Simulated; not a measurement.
# Mg2Mn4O8, a composed functional: a self-consistent calculation at fixed positions

Program: an electronic-structure code (development build), plane waves with its own PAW datasets. The cell is strained, with displaced atoms. It was generated, and needn't be a real material.

## Input

Lengths are in Å, energies in eV and positions fractional. Keys for the starting density, mixing and convergence are left out.

```yaml
crystal:
  lattice:
    - [0.091118, 5.601697, 0.044925]
    - [5.572561, 0.091118, 0.01071]
    - [2.823158, 2.809994, -4.433073]
  atoms:
    - { symbol: Mg, position: [0.99929, 0.004501, 0.012291] }
    - { symbol: Mg, position: [0.753313, 0.220699, 0.488739] }
    - { symbol: Mn, position: [0.891863, 0.62586, 0.741338] }
    - { symbol: Mn, position: [0.373798, 0.635398, 0.2449] }
    - { symbol: Mn, position: [0.389631, 0.638492, 0.738288] }
    - { symbol: Mn, position: [0.350894, 0.111133, 0.266914] }
    - { symbol: O, position: [0.621226, 0.384503, 0.241541] }
    - { symbol: O, position: [0.139821, 0.387347, 0.743155] }
    - { symbol: O, position: [0.107535, 0.371551, 0.253194] }
    - { symbol: O, position: [0.120649, 0.88932, 0.733037] }
    - { symbol: O, position: [0.132434, 0.905096, 0.240778] }
    - { symbol: O, position: [0.619713, 0.393405, 0.721093] }
    - { symbol: O, position: [0.621529, 0.862954, 0.252289] }
    - { symbol: O, position: [0.63501, 0.87939, 0.724599] }
kpoints:
  mp_grid: { grid: [4, 4, 4], shift: [0.5, 0.0, 0.0] }
magnetization:
  spin_polarized: false
scf:
  occupations: { method: fermi_dirac }
  lower_state_search: "off"
hamiltonian:
  pseudopotentials: { kind: paw }
  xc: { exchange: r2scan, correlation: pbe }
basis:
  ecutwfc: 500
```

## Result

- Free energy: -24015.9111 eV per cell, -1715.4222 eV per atom (its zero depends on the PAW datasets)
- Energy extrapolated to zero smearing: -24015.6235 eV per cell
- Valence electrons: 128
- k-points at the start of the run: 32
- Spin: not polarised

Electrons near each atom are the smooth valence density's integral over a sphere (radii in Å: Mg 1.40, Mn 1.40, O 0.95). The spheres may overlap, only waves up to 11 Å⁻¹ are summed, and the values aren't ionic charges.

| Atom | Electrons |
|---|---|
| Mg 1 | 11.07 |
| Mg 2 | 11.77 |
| Mn 3 | 14.97 |
| Mn 4 | 14.89 |
| Mn 5 | 15.20 |
| Mn 6 | 15.17 |
| O 7 | 5.76 |
| O 8 | 5.79 |
| O 9 | 5.78 |
| O 10 | 5.77 |
| O 11 | 5.87 |
| O 12 | 5.73 |
| O 13 | 5.78 |
| O 14 | 5.87 |

Long-wave Fourier components of the smooth valence density, as its integral over the cell times exp(-iG·r), in electrons:

| h k l | d, Å | Re | Im |
|---|---|---|---|
| 1 0 0 | 4.777 | -7.72 | -10.8 |
| 0 1 0 | 4.732 | -5.77 | 11.3 |
| 0 1 1 | 4.718 | -11.8 | -11.6 |
| 1 0 1 | 4.708 | -8.40 | 7.40 |
| 0 0 1 | 4.460 | -4.75 | -1.38 |
| 1 1 1 | 4.015 | -4.06 | -2.72 |
| 1 -1 0 | 3.886 | 1.55 | 2.06 |
| 1 1 0 | 3.005 | 14.2 | -4.47 |
| 1 1 2 | 2.963 | 13.9 | 1.01 |
| 1 -1 -1 | 2.943 | 13.7 | 0.08 |
| 1 -1 1 | 2.917 | 13.7 | -0.64 |
| 2 0 1 | 2.800 | 13.7 | 4.77 |
| 0 2 1 | 2.785 | 13.0 | 1.40 |
| 1 0 -1 | 2.644 | 21.2 | -18.3 |

This state isn't known to be the ground state.
